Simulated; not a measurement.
# V2Mn4O8, PBE +U: a self-consistent calculation at fixed positions

Program: an electronic-structure code (development build), plane waves with its own PAW datasets. The cell is a known structure type with other elements put in, at an estimated volume. It was generated, and needn't be a real material.

## Input

Lengths are in Å, energies in eV and positions fractional. Keys for the starting density, mixing and convergence are left out.

```yaml
crystal:
  lattice:
    - [0.0, 3.94607615, 3.94607615]
    - [3.94607615, 0.0, 3.94607615]
    - [3.94607615, 3.94607615, 0.0]
  atoms:
    - { symbol: V, position: [0.125, 0.125, 0.125] }
    - { symbol: V, position: [0.875, 0.875, 0.875] }
    - { symbol: Mn, position: [0.5, 0.5, 0.5] }
    - { symbol: Mn, position: [0.0, 0.5, 0.5] }
    - { symbol: Mn, position: [0.5, 0.5, 0.0] }
    - { symbol: Mn, position: [0.5, 0.0, 0.5] }
    - { symbol: O, position: [0.2642, 0.2642, 0.2642] }
    - { symbol: O, position: [0.2926, 0.7358, 0.7358] }
    - { symbol: O, position: [0.2642, 0.2642, 0.7074] }
    - { symbol: O, position: [0.7358, 0.2926, 0.7358] }
    - { symbol: O, position: [0.7074, 0.2642, 0.2642] }
    - { symbol: O, position: [0.7358, 0.7358, 0.7358] }
    - { symbol: O, position: [0.2642, 0.7074, 0.2642] }
    - { symbol: O, position: [0.7358, 0.7358, 0.2926] }
kpoints:
  mp_grid: { grid: [4, 4, 4], shift: [0.0, 0.0, 0.0] }
magnetization:
  spin_polarized: true
scf:
  occupations: { method: fermi_dirac }
hamiltonian:
  pseudopotentials: { kind: paw }
  xc: pbe
  hubbard:
    projectors: all-electron-ortho-atomic
    sites:
      - { species: Mn, l: d, u_eff: 4.83 }
      - { species: V, l: d, u_eff: 3.53 }
basis:
  ecutwfc: 420
```

## Result

- Free energy: -25942.3054 eV per cell, -1853.0218 eV per atom (its zero depends on the PAW datasets)
- Energy extrapolated to zero smearing: -25942.2282 eV per cell
- Valence electrons: 134
- k-points at the start of the run: 36 (the crystal's symmetry wasn't imposed)
- Spin: collinear
- Total spin moment of the cell: about 22.0 μB

Electrons near each atom are the smooth valence density's integral over a sphere (radii in Å: V 1.40, Mn 1.40, O 0.95). The spheres may overlap, only waves up to 11 Å⁻¹ are summed, and the values aren't ionic charges. The spin moments are the program's own, from other spheres that don't overlap.

| Atom | Electrons | Spin moment, μB |
|---|---|---|
| V 1 | 13.07 | 1.77 |
| V 2 | 13.07 | 1.77 |
| Mn 3 | 16.45 | 3.50 |
| Mn 4 | 16.45 | 3.50 |
| Mn 5 | 16.45 | 3.50 |
| Mn 6 | 16.45 | 3.50 |
| O 7 | 5.97 | 0.01 |
| O 8 | 5.97 | 0.01 |
| O 9 | 5.97 | 0.01 |
| O 10 | 5.97 | 0.01 |
| O 11 | 5.97 | 0.01 |
| O 12 | 5.97 | 0.01 |
| O 13 | 5.97 | 0.01 |
| O 14 | 5.97 | 0.01 |

Long-wave Fourier components of the smooth valence density, as its integral over the cell times exp(-iG·r), in electrons:

| h k l | d, Å | Re | Im |
|---|---|---|---|
| 0 1 0 | 4.556 | -15.9 | 0.00 |
| 1 0 0 | 4.556 | -15.9 | 0.00 |
| 0 0 1 | 4.556 | -15.9 | 0.00 |
| 1 1 1 | 4.556 | 15.9 | 0.00 |
| 1 -1 0 | 2.790 | 16.9 | 0.00 |
| 1 2 1 | 2.790 | -16.9 | 0.00 |
| 2 1 1 | 2.790 | -16.9 | 0.00 |
| 0 1 -1 | 2.790 | 16.9 | 0.00 |
| 1 0 -1 | 2.790 | 16.9 | 0.00 |
| 1 1 2 | 2.790 | -16.9 | 0.00 |
| 0 2 1 | 2.380 | -26.1 | 0.00 |
| 1 1 -1 | 2.380 | 26.1 | 0.00 |
| 1 2 0 | 2.380 | -26.1 | 0.00 |
| 1 -1 1 | 2.380 | 26.1 | 0.00 |

This state isn't known to be the ground state.
